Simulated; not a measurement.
# Ge2Zr2Se2, r2SCAN: a self-consistent calculation at fixed positions

Program: an electronic-structure code (development build), plane waves with its own PAW datasets. The cell is a known structure type with other elements put in, at an estimated volume. It was generated, and needn't be a real material.

## Input

Lengths are in Å, energies in eV and positions fractional. Keys for the starting density, mixing and convergence are left out.

```yaml
crystal:
  lattice:
    - [3.647235, 0.0, 0.0]
    - [0.0, 3.647235, 0.0]
    - [0.0, 0.0, 8.021896]
  atoms:
    - { symbol: Ge, position: [0.0, 0.0, 0.0] }
    - { symbol: Ge, position: [0.5, 0.5, 0.0] }
    - { symbol: Zr, position: [0.0, 0.5, 0.275] }
    - { symbol: Zr, position: [0.5, 0.0, 0.725] }
    - { symbol: Se, position: [0.0, 0.5, 0.617] }
    - { symbol: Se, position: [0.5, 0.0, 0.383] }
kpoints:
  mp_grid: { grid: [5, 5, 3], shift: [0.5, 0.5, 0.5] }
magnetization:
  spin_polarized: false
scf:
  occupations: { method: fermi_dirac }
  lower_state_search: "off"
hamiltonian:
  pseudopotentials: { kind: paw }
  xc: r2scan
basis:
  ecutwfc: 500
```

## Result

- Free energy: -27958.7484 eV per cell, -4659.7914 eV per atom (its zero depends on the PAW datasets)
- Energy extrapolated to zero smearing: -27958.7144 eV per cell
- Valence electrons: 84
- k-points at the start of the run: 12
- Spin: not polarised

Electrons near each atom are the smooth valence density's integral over a sphere (radii in Å: Ge 1.40, Zr 1.40, Se 1.40). The spheres may overlap, only waves up to 11 Å⁻¹ are summed, and the values aren't ionic charges.

| Atom | Electrons |
|---|---|
| Ge 1 | 13.28 |
| Ge 2 | 13.28 |
| Zr 3 | 10.09 |
| Zr 4 | 10.09 |
| Se 5 | 15.36 |
| Se 6 | 15.36 |

Long-wave Fourier components of the smooth valence density, as its integral over the cell times exp(-iG·r), in electrons:

| h k l | d, Å | Re | Im |
|---|---|---|---|
| 0 0 1 | 8.022 | 0.69 | 0.00 |
| 0 0 2 | 4.011 | 10.0 | 0.00 |
| 0 1 1 | 3.320 | 0.00 | -2.55 |
| 0 1 -1 | 3.320 | 0.00 | 2.55 |
| 1 0 1 | 3.320 | 0.00 | 2.55 |
| 1 0 -1 | 3.320 | 0.00 | -2.55 |
| 0 1 2 | 2.698 | 0.00 | 17.1 |
| 0 1 -2 | 2.698 | 0.00 | -17.1 |
| 1 0 2 | 2.698 | 0.00 | -17.1 |
| 1 0 -2 | 2.698 | 0.00 | 17.1 |
| 0 0 3 | 2.674 | 34.4 | 0.00 |
| 1 1 0 | 2.579 | -11.6 | 0.00 |
| 1 -1 0 | 2.579 | -11.6 | 0.00 |
| 1 1 1 | 2.455 | 32.5 | 0.00 |

This state isn't known to be the ground state.
